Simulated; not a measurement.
# F6KAgCs2, a composed functional: a self-consistent calculation at fixed positions

Program: an electronic-structure code (development build), plane waves with its own PAW datasets. The cell is strained, with displaced atoms. It was generated, and needn't be a real material.

## Input

Lengths are in Å, energies in eV and positions fractional. Keys for the starting density, mixing and convergence are left out.

```yaml
crystal:
  lattice:
    - [0.150295, 4.417107, 4.664453]
    - [4.453587, 0.194542, 4.620205]
    - [4.617176, 4.536449, 0.030953]
  atoms:
    - { symbol: F, position: [0.749635, 0.247259, 0.234378] }
    - { symbol: F, position: [0.237424, 0.772359, 0.225715] }
    - { symbol: F, position: [0.23087, 0.756073, 0.76906] }
    - { symbol: F, position: [0.755043, 0.220043, 0.792049] }
    - { symbol: F, position: [0.214103, 0.242154, 0.778993] }
    - { symbol: F, position: [0.777032, 0.781132, 0.222375] }
    - { symbol: K, position: [0.514508, 0.508478, 0.497647] }
    - { symbol: Ag, position: [0.997012, 0.99729, 0.997584] }
    - { symbol: Cs, position: [0.261922, 0.255475, 0.225559] }
    - { symbol: Cs, position: [0.755146, 0.760427, 0.754402] }
kpoints:
  mp_grid: { grid: [4, 4, 4], shift: [0.0, 0.0, 0.0] }
magnetization:
  spin_polarized: false
scf:
  occupations: { method: fermi_dirac }
  lower_state_search: "off"
hamiltonian:
  pseudopotentials: { kind: paw }
  xc: { exchange: r2scan, correlation: pbesol }
basis:
  ecutwfc: 500
```

## Result

- Free energy: -25423.4565 eV per cell, -2542.3456 eV per atom (its zero depends on the PAW datasets)
- Energy extrapolated to zero smearing: -25423.3398 eV per cell
- Valence electrons: 88
- k-points at the start of the run: 36
- Spin: not polarised

Electrons near each atom are the smooth valence density's integral over a sphere (radii in Å: F 0.96, K 1.40, Ag 1.40, Cs 1.40). The spheres may overlap, only waves up to 11 Å⁻¹ are summed, and the values aren't ionic charges.

| Atom | Electrons |
|---|---|
| F 1 | 6.71 |
| F 2 | 6.70 |
| F 3 | 6.73 |
| F 4 | 6.74 |
| F 5 | 6.70 |
| F 6 | 6.73 |
| K 7 | 8.00 |
| Ag 8 | 18.23 |
| Cs 9 | 6.70 |
| Cs 10 | 6.70 |

Long-wave Fourier components of the smooth valence density, as the integral over the cell of the density times exp(-iG·r), in electrons:

| h k l | d, Å | Re | Im |
|---|---|---|---|
| 1 1 1 | 5.327 | 12.2 | 1.67 |
| 0 0 1 | 5.279 | 16.6 | 0.01 |
| 1 0 0 | 5.084 | 12.7 | 1.06 |
| 0 1 0 | 5.018 | 13.1 | 0.55 |
| 1 1 0 | 4.626 | 24.8 | 2.52 |
| 0 1 1 | 4.452 | 24.1 | -1.02 |
| 1 0 1 | 4.371 | 24.6 | 1.25 |
| 1 1 2 | 3.236 | 14.4 | 0.14 |
| 1 0 -1 | 3.214 | 14.3 | -1.57 |
| 2 1 1 | 3.204 | 14.3 | 0.31 |
| 1 2 1 | 3.202 | 13.9 | 0.48 |
| 0 1 -1 | 3.151 | 14.7 | -1.17 |
| 1 -1 0 | 3.014 | 12.7 | 0.13 |
| 2 2 1 | 2.795 | 3.26 | 2.75 |

This state isn't known to be the ground state.
